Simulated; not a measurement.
# Sr2Pt5Al4, PBE: a self-consistent calculation at fixed positions

Program: an electronic-structure code (development build), plane waves with its own PAW datasets. The cell is a crystal's, with a point defect. It was generated, and needn't be a real material.

## Input

Lengths are in Å, energies in eV and positions fractional. Keys for the starting density, mixing and convergence are left out.

```yaml
crystal:
  lattice:
    - [5.737389, -0.004338, -0.00227]
    - [-2.872451, 4.948126, 0.014857]
    - [-0.003122, 0.02179, 7.871874]
  atoms:
    - { symbol: Sr, position: [0.980517, 0.979562, 0.997853] }
    - { symbol: Sr, position: [0.001661, 0.00465, 0.496514] }
    - { symbol: Pt, position: [0.506136, 0.997878, 0.247438] }
    - { symbol: Pt, position: [0.505643, 0.522028, 0.257897] }
    - { symbol: Pt, position: [0.495601, 0.49932, 0.751414] }
    - { symbol: Pt, position: [0.996304, 0.470114, 0.259678] }
    - { symbol: Pt, position: [0.003945, 0.510141, 0.746584] }
    - { symbol: Al, position: [0.661172, 0.332718, 0.992764] }
    - { symbol: Al, position: [0.684753, 0.328728, 0.514147] }
    - { symbol: Al, position: [0.342987, 0.668576, 0.008577] }
    - { symbol: Al, position: [0.336409, 0.669693, 0.502598] }
kpoints:
  mp_grid: { grid: [4, 4, 3], shift: [0.0, 0.5, 0.0] }
magnetization:
  spin_polarized: false
scf:
  occupations: { method: fermi_dirac }
  lower_state_search: "off"
hamiltonian:
  pseudopotentials: { kind: paw }
  xc: pbe
basis:
  ecutwfc: 420
```

## Result

- Free energy: -71863.2955 eV per cell, -6533.0269 eV per atom (its zero depends on the PAW datasets)
- Energy extrapolated to zero smearing: -71863.2262 eV per cell
- Valence electrons: 122
- k-points at the start of the run: 24
- Spin: not polarised

Electrons near each atom are the smooth valence density's integral over a sphere (radii in Å: Sr 1.40, Pt 1.40, Al 1.40). The spheres may overlap, only waves up to 11 Å⁻¹ are summed, and the values aren't ionic charges.

| Atom | Electrons |
|---|---|
| Sr 1 | 8.05 |
| Sr 2 | 8.06 |
| Pt 3 | 17.08 |
| Pt 4 | 17.09 |
| Pt 5 | 17.05 |
| Pt 6 | 17.08 |
| Pt 7 | 17.07 |
| Al 8 | 2.26 |
| Al 9 | 2.35 |
| Al 10 | 2.37 |
| Al 11 | 2.43 |

Long-wave Fourier components of the smooth valence density, as its integral over the cell times exp(-iG·r), in electrons:

| h k l | d, Å | Re | Im |
|---|---|---|---|
| 0 0 1 | 7.872 | -1.79 | -16.4 |
| 1 -1 0 | 4.966 | -3.83 | 4.76 |
| 1 0 0 | 4.960 | -3.93 | 1.58 |
| 0 1 0 | 4.946 | -33.1 | 1.08 |
| 1 -1 -1 | 4.207 | -4.23 | -13.9 |
| 1 0 1 | 4.200 | 0.75 | 14.4 |
| 0 1 1 | 4.198 | 0.71 | -13.3 |
| 1 -1 1 | 4.194 | 5.41 | 13.0 |
| 1 0 -1 | 4.192 | -2.94 | -12.8 |
| 0 1 -1 | 4.178 | 2.94 | 15.4 |
| 0 0 2 | 3.936 | -49.7 | 2.33 |
| 1 -1 -2 | 3.090 | 19.7 | -4.48 |
| 0 1 2 | 3.088 | 41.4 | -1.90 |
| 1 0 2 | 3.086 | 19.5 | 0.40 |

This state isn't known to be the ground state.
